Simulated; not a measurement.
# GdP, r2SCAN with spin-orbit coupling: a self-consistent calculation at fixed positions

Program: an electronic-structure code (development build), plane waves with its own PAW datasets. The cell is a known structure type with other elements put in, then strained and with its atoms displaced. It was generated, and needn't be a real material.

## Input

Lengths are in Å, energies in eV and positions fractional. Keys for the starting density, mixing and convergence are left out.

```yaml
crystal:
  lattice:
    - [0.051924, 2.857847, 2.892835]
    - [2.888322, 0.057662, 2.887097]
    - [2.873281, 2.837068, 0.072703]
  atoms:
    - { symbol: Gd, position: [0.971421, 0.028318, 0.979539], spin: 7, spin_axis: [0.87205, 0.41083, 0.26598] }
    - { symbol: P, position: [0.463301, 0.521713, 0.479431] }
kpoints:
  mp_grid: { grid: [6, 6, 6], shift: [0.0, 0.0, 0.0] }
magnetization:
  noncollinear: true
  spin_orbit: true
scf:
  occupations: { method: fermi_dirac }
hamiltonian:
  pseudopotentials: { kind: paw_fr }
  xc: r2scan
basis:
  ecutwfc: 500
```

## Result

- Free energy: -10089.8695 eV per cell, -5044.9348 eV per atom (its zero depends on the PAW datasets)
- Energy extrapolated to zero smearing: -10089.8654 eV per cell
- Valence electrons: 23
- k-points at the start of the run: 216
- Spin: spinor wavefunctions
- Total spin moment of the cell: about (6.1, 2.9, 1.9) μB

Electrons near each atom are the smooth valence density's integral over a sphere (radii in Å: Gd 1.40, P 1.39). The spheres may overlap, only waves up to 11 Å⁻¹ are summed, and the values aren't ionic charges. The spin moments are the program's own, under a smooth weight round each atom that overlaps its neighbours', so an atom can show some of a neighbour's spin and they needn't add up to the total.

| Atom | Electrons | Spin moment (x, y, z), μB |
|---|---|---|
| Gd 1 | 15.70 | 5.85, 2.75, 1.78 |
| P 2 | 4.70 | -0.06, -0.03, -0.02 |

Long-wave Fourier components of the smooth valence density, as its integral over the cell times exp(-iG·r), in electrons:

| h k l | d, Å | Re | Im |
|---|---|---|---|
| 1 1 1 | 3.352 | 8.97 | 0.95 |
| 1 0 0 | 3.272 | 8.79 | 1.47 |
| 0 1 0 | 3.262 | 8.74 | -1.67 |
| 0 0 1 | 3.240 | 8.79 | 1.14 |
| 0 1 1 | 2.854 | 11.6 | -0.50 |
| 1 1 0 | 2.852 | 11.6 | 0.18 |
| 1 0 1 | 2.818 | 10.8 | 3.54 |
| 1 2 1 | 2.041 | 7.03 | -0.29 |
| 2 1 1 | 2.033 | 6.62 | 2.17 |
| 1 1 2 | 2.018 | 6.64 | 1.79 |
| 1 0 -1 | 1.994 | 6.73 | 0.36 |
| 1 -1 0 | 1.993 | 6.29 | 2.35 |
| 0 1 -1 | 1.978 | 6.32 | -1.99 |
| 2 2 1 | 1.744 | 5.17 | 0.69 |

This state isn't known to be the ground state.
